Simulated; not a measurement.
# Nb2La3O6, a composed functional: a self-consistent calculation at fixed positions

Program: an electronic-structure code (development build), plane waves with its own PAW datasets. The cell is a known structure type with other elements put in, at an estimated volume. It was generated, and needn't be a real material.

## Input

Lengths are in Å, energies in eV and positions fractional. Keys for the starting density, mixing and convergence are left out.

```yaml
crystal:
  lattice:
    - [0.0, 4.042708, 0.0]
    - [4.042708, 0.0, 0.0]
    - [2.021354, 2.021354, -10.00992]
  atoms:
    - { symbol: Nb, position: [0.39895, 0.39895, 0.2021] }
    - { symbol: Nb, position: [0.60105, 0.60105, 0.7979] }
    - { symbol: La, position: [0.0, 0.0, 0.0] }
    - { symbol: La, position: [0.82019, 0.82019, 0.35962] }
    - { symbol: La, position: [0.17981, 0.17981, 0.64038] }
    - { symbol: O, position: [0.3019, 0.3019, 0.3962] }
    - { symbol: O, position: [0.6981, 0.6981, 0.6038] }
    - { symbol: O, position: [0.9153, 0.4153, 0.1694] }
    - { symbol: O, position: [0.4153, 0.9153, 0.1694] }
    - { symbol: O, position: [0.0847, 0.5847, 0.8306] }
    - { symbol: O, position: [0.5847, 0.0847, 0.8306] }
kpoints:
  mp_grid: { grid: [5, 5, 2], shift: [0.0, 0.0, 0.5] }
magnetization:
  spin_polarized: false
scf:
  occupations: { method: fermi_dirac, width: 0.0132 }
  lower_state_search: "off"
hamiltonian:
  pseudopotentials: { kind: paw }
  xc: { exchange: { slater: 0.75, pbe: 0.25 }, correlation: pbe }
basis:
  ecutwfc: 420
```

## Result

- Free energy: -30412.3320 eV per cell, -2764.7575 eV per atom (its zero depends on the PAW datasets)
- Energy extrapolated to zero smearing: -30412.3298 eV per cell
- Valence electrons: 95
- k-points at the start of the run: 15
- Spin: not polarised

Electrons near each atom are the smooth valence density's integral over a sphere (radii in Å: Nb 1.40, La 1.40, O 0.95). The spheres may overlap, only waves up to 11 Å⁻¹ are summed, and the values aren't ionic charges.

| Atom | Electrons |
|---|---|
| Nb 1 | 12.05 |
| Nb 2 | 12.05 |
| La 3 | 8.26 |
| La 4 | 8.27 |
| La 5 | 8.27 |
| O 6 | 5.62 |
| O 7 | 5.62 |
| O 8 | 5.70 |
| O 9 | 5.70 |
| O 10 | 5.70 |
| O 11 | 5.70 |

Long-wave Fourier components of the smooth valence density, as its integral over the cell times exp(-iG·r), in electrons:

| h k l | d, Å | Re | Im |
|---|---|---|---|
| 0 0 1 | 10.010 | 6.58 | 0.00 |
| 0 0 2 | 5.005 | -20.4 | 0.00 |
| 0 1 0 | 3.963 | -6.33 | 0.00 |
| 0 1 1 | 3.963 | -6.33 | 0.00 |
| 1 0 0 | 3.963 | -6.33 | 0.00 |
| 1 0 1 | 3.963 | -6.33 | 0.00 |
| 0 1 2 | 3.458 | 8.30 | 0.00 |
| 0 1 -1 | 3.458 | 8.30 | 0.00 |
| 1 0 2 | 3.458 | 8.30 | 0.00 |
| 1 0 -1 | 3.458 | 8.30 | 0.00 |
| 0 0 3 | 3.337 | -13.8 | 0.00 |
| 1 1 1 | 2.859 | 15.4 | 0.00 |
| 1 -1 0 | 2.859 | 15.4 | 0.00 |
| 0 1 3 | 2.845 | 13.7 | 0.00 |

This state isn't known to be the ground state.
